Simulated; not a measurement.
# Ru2Si2Gd2, PBE: a self-consistent calculation at fixed positions

Program: an electronic-structure code (development build), plane waves with its own PAW datasets. The cell is strained, with displaced atoms. It was generated, and needn't be a real material.

## Input

Lengths are in Å, energies in eV and positions fractional. Keys for the starting density, mixing and convergence are left out.

```yaml
crystal:
  lattice:
    - [4.255034, 0.023453, 0.023515]
    - [0.023453, 4.232972, 0.004697]
    - [0.037112, 0.007413, 6.509708]
  atoms:
    - { symbol: Ru, position: [0.676479, 0.188131, 0.010107] }
    - { symbol: Ru, position: [0.22361, 0.786103, 0.002621] }
    - { symbol: Si, position: [0.227135, 0.243287, 0.187321] }
    - { symbol: Si, position: [0.821379, 0.799758, 0.809076] }
    - { symbol: Gd, position: [0.247803, 0.241509, 0.727515] }
    - { symbol: Gd, position: [0.739502, 0.741811, 0.307031] }
kpoints:
  mp_grid: { grid: [4, 4, 3], shift: [0.5, 0.0, 0.0] }
magnetization:
  spin_polarized: false
scf:
  occupations: { method: gaussian, width: 0.0693 }
  lower_state_search: "off"
hamiltonian:
  pseudopotentials: { kind: paw }
  xc: pbe
basis:
  ecutwfc: 420
```

## Result

- Free energy: -31680.3320 eV per cell, -5280.0553 eV per atom (its zero depends on the PAW datasets)
- Energy extrapolated to zero smearing: -31680.2937 eV per cell
- Valence electrons: 76
- k-points at the start of the run: 24
- Spin: not polarised

Electrons near each atom are the smooth valence density's integral over a sphere (radii in Å: Ru 1.40, Si 1.40, Gd 1.40). The spheres may overlap, only waves up to 11 Å⁻¹ are summed, and the values aren't ionic charges.

| Atom | Electrons |
|---|---|
| Ru 1 | 15.74 |
| Ru 2 | 15.76 |
| Si 3 | 3.93 |
| Si 4 | 4.15 |
| Gd 5 | 16.14 |
| Gd 6 | 15.97 |

Long-wave Fourier components of the smooth valence density, as its integral over the cell times exp(-iG·r), in electrons:

| h k l | d, Å | Re | Im |
|---|---|---|---|
| 0 0 1 | 6.509 | 23.2 | -0.26 |
| 1 0 0 | 4.255 | -2.82 | -1.35 |
| 0 1 0 | 4.233 | 8.32 | 0.47 |
| 1 0 1 | 3.580 | 18.2 | -1.98 |
| 0 1 1 | 3.552 | 26.7 | -0.68 |
| 0 1 -1 | 3.545 | -12.5 | -3.35 |
| 1 0 -1 | 3.543 | -23.2 | -5.31 |
| 0 0 2 | 3.255 | -0.77 | 2.60 |
| 1 1 0 | 3.017 | -6.84 | 5.47 |
| 1 -1 0 | 2.984 | 4.57 | -4.80 |
| 1 1 1 | 2.748 | 18.2 | 6.03 |
| 1 1 -1 | 2.728 | 19.4 | 7.64 |
| 1 -1 1 | 2.719 | -20.4 | -2.90 |
| 1 -1 -1 | 2.706 | -21.5 | -5.29 |

This state isn't known to be the ground state.
